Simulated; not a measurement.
# TaLu, PBE: a self-consistent calculation at fixed positions

Program: an electronic-structure code (development build), plane waves with its own PAW datasets. The cell is a crystal's, with a point defect. It was generated, and needn't be a real material.

## Input

Lengths are in Å, energies in eV and positions fractional. Keys for the starting density, mixing and convergence are left out.

```yaml
crystal:
  lattice:
    - [-2.294939, 0.076227, 2.351039]
    - [2.141502, 0.017954, 2.197602]
    - [-0.058273, 4.503108, 0.09418]
  atoms:
    - { symbol: Ta, position: [0.01701, 0.019676, 0.943975] }
    - { symbol: Lu, position: [0.533061, 0.506423, 0.493561] }
kpoints:
  mp_grid: { grid: [6, 6, 4], shift: [0.0, 0.0, 0.5] }
magnetization:
  spin_polarized: false
scf:
  occupations: { method: gaussian, width: 0.0137 }
  lower_state_search: "off"
hamiltonian:
  pseudopotentials: { kind: paw }
  xc: pbe
basis:
  ecutwfc: 420
```

## Result

- Free energy: -24663.6468 eV per cell, -12331.8234 eV per atom (its zero depends on the PAW datasets)
- Energy extrapolated to zero smearing: -24663.6466 eV per cell
- Valence electrons: 38
- k-points at the start of the run: 72
- Spin: not polarised

Electrons near each atom are the smooth valence density's integral over a sphere (radii in Å: Ta 1.40, Lu 1.40). The spheres may overlap, only waves up to 11 Å⁻¹ are summed, and the values aren't ionic charges.

| Atom | Electrons |
|---|---|
| Ta 1 | 11.06 |
| Lu 2 | 23.09 |

Long-wave Fourier components of the smooth valence density, as its integral over the cell times exp(-iG·r), in electrons:

| h k l | d, Å | Re | Im |
|---|---|---|---|
| 0 0 1 | 4.499 | -11.9 | 2.46 |
| 1 0 0 | 3.282 | -10.5 | 2.95 |
| 0 1 0 | 3.067 | -10.8 | -0.12 |
| 1 0 1 | 2.713 | 21.4 | -1.28 |
| 1 0 -1 | 2.594 | 19.9 | -6.20 |
| 0 1 1 | 2.547 | 20.5 | 1.20 |
| 0 1 -1 | 2.522 | 19.8 | -3.59 |
| 1 1 0 | 2.269 | 17.9 | -4.47 |
| 0 0 2 | 2.250 | 17.2 | 3.92 |
| 1 -1 0 | 2.214 | 17.8 | -2.24 |
| 1 1 1 | 2.059 | -9.07 | 3.05 |
| 1 -1 1 | 2.006 | -9.28 | 2.77 |
| 1 1 -1 | 1.994 | -9.16 | 1.78 |
| 1 -1 -1 | 1.968 | -8.96 | 1.53 |

This state isn't known to be the ground state.
